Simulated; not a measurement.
# InF, PBE: a self-consistent calculation at fixed positions

Program: an electronic-structure code (development build), plane waves with its own PAW datasets. The system is an isolated atom, molecule or cluster in a periodic box.

## Input

Lengths are in Å, energies in eV and positions fractional. Keys for the starting density, mixing and convergence are left out.

```yaml
crystal:
  lattice:
    - [7.828477, 0.0, 0.0]
    - [0.0, 8.277049, 0.0]
    - [0.0, 0.0, 8.548471]
  atoms:
    - { symbol: In, position: [0.222116, 0.086233, 0.736434] }
    - { symbol: F, position: [0.315284, 0.31699, 0.912093] }
kpoints:
  mp_grid: { grid: [1, 1, 1], shift: [0.0, 0.0, 0.0] }
magnetization:
  spin_polarized: false
scf:
  occupations: { method: fermi_dirac }
  lower_state_search: "off"
hamiltonian:
  pseudopotentials: { kind: paw }
  xc: pbe
basis:
  ecutwfc: 420
```

## Result

- Free energy: -6404.9813 eV per cell, -3202.4906 eV per atom (its zero depends on the PAW datasets)
- Energy extrapolated to zero smearing: -6404.9813 eV per cell
- Valence electrons: 20
- k-points at the start of the run: 1
- Spin: not polarised

Electrons near each atom are the smooth valence density's integral over a sphere (radii in Å: In 1.40, F 0.96). The spheres may overlap, only waves up to 11 Å⁻¹ are summed, and the values aren't ionic charges.

| Atom | Electrons |
|---|---|
| In 1 | 11.15 |
| F 2 | 6.57 |

Long-wave Fourier components of the smooth valence density, as its integral over the cell times exp(-iG·r), in electrons:

| h k l | d, Å | Re | Im |
|---|---|---|---|
| 0 0 1 | 8.549 | 5.16 | 15.3 |
| 0 1 0 | 8.277 | 6.88 | -12.5 |
| 1 0 0 | 7.829 | -0.86 | -17.8 |
| 0 1 1 | 5.946 | 5.49 | 2.70 |
| 0 1 -1 | 5.946 | -12.1 | -12.6 |
| 1 0 1 | 5.773 | 11.2 | -4.04 |
| 1 0 -1 | 5.773 | -16.3 | -4.88 |
| 1 1 0 | 5.688 | -8.36 | -4.79 |
| 1 -1 0 | 5.688 | 13.8 | -7.96 |
| 1 1 1 | 4.735 | 3.10 | -0.77 |
| 1 1 -1 | 4.735 | -10.2 | 10.8 |
| 1 -1 1 | 4.735 | 12.5 | 10.7 |
| 1 -1 -1 | 4.735 | -2.40 | -9.23 |
| 0 0 2 | 4.274 | -6.47 | 4.05 |

This state isn't known to be the ground state.
